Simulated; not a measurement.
# In2HgSe4, a composed functional: a self-consistent calculation at fixed positions

Program: an electronic-structure code (development build), plane waves with its own PAW datasets. The cell is a known structure type with other elements put in, at an estimated volume. It was generated, and needn't be a real material.

## Input

Lengths are in Å, energies in eV and positions fractional. Keys for the starting density, mixing and convergence are left out.

```yaml
crystal:
  lattice:
    - [0.0, 5.981262, 0.0]
    - [5.981262, 0.0, 0.0]
    - [2.990631, 2.990631, -5.627081]
  atoms:
    - { symbol: In, position: [0.75, 0.25, 0.5] }
    - { symbol: Hg, position: [0.0, 0.0, 0.0] }
    - { symbol: Se, position: [0.403, 0.413, 0.724] }
    - { symbol: Se, position: [0.587, 0.127, 0.276] }
    - { symbol: Se, position: [0.873, 0.863, 0.724] }
    - { symbol: Se, position: [0.137, 0.597, 0.276] }
    - { symbol: In, position: [0.5, 0.5, 0.0] }
kpoints:
  mp_grid: { grid: [2, 2, 2], shift: [0, 0, 0] }
magnetization:
  spin_polarized: false
scf:
  occupations: { method: fermi_dirac }
hamiltonian:
  pseudopotentials: { kind: paw }
  xc:
    exchange: hjs_pbesol
    correlation: pbesol
    exx: { coeff: 0.258, omega: 0.208 }
total_charge: -1
basis:
  ecutwfc: 420
```

## Result

The hybrid ran on the mesh above. Its free energy and density were then corrected to a 4×4×3 mesh, by adding the change that a PBEsol run showed between the two meshes.

- Free energy: -46559.1082 eV per cell, -6651.3012 eV per atom (its zero depends on the PAW datasets)
- Valence electrons: 111
- k-points at the start of the run: 4
- Spin: not polarised

Electrons near each atom are the smooth valence density's integral over a sphere (radii in Å: In 1.40, Hg 1.40, Se 1.40). The spheres may overlap, only waves up to 11 Å⁻¹ are summed, and the values aren't ionic charges.

| Atom | Electrons |
|---|---|
| In 1 | 11.71 |
| Hg 2 | 18.62 |
| Se 3 | 15.16 |
| Se 4 | 15.16 |
| Se 5 | 15.16 |
| Se 6 | 15.16 |
| In 7 | 11.72 |

Long-wave Fourier components of the smooth valence density, as its integral over the cell times exp(-iG·r), in electrons:

| h k l | d, Å | Re | Im |
|---|---|---|---|
| 0 0 1 | 5.627 | 7.98 | 0.00 |
| 0 1 0 | 5.282 | 1.92 | -9.13 |
| 0 1 1 | 5.282 | 1.92 | 9.13 |
| 1 0 0 | 5.282 | 1.92 | 9.13 |
| 1 0 1 | 5.282 | 1.92 | -9.13 |
| 1 1 1 | 4.229 | 16.3 | 0.00 |
| 1 -1 0 | 4.229 | 16.3 | 0.00 |
| 1 1 0 | 3.381 | 30.1 | 45.6 |
| 1 1 2 | 3.381 | 30.1 | -45.6 |
| 1 -1 1 | 3.381 | 30.1 | 45.6 |
| 1 -1 -1 | 3.381 | 30.1 | -45.6 |
| 0 1 2 | 3.178 | 10.1 | -8.47 |
| 0 1 -1 | 3.178 | 10.1 | 8.47 |
| 1 0 2 | 3.178 | 10.1 | 8.47 |

This state isn't known to be the ground state.
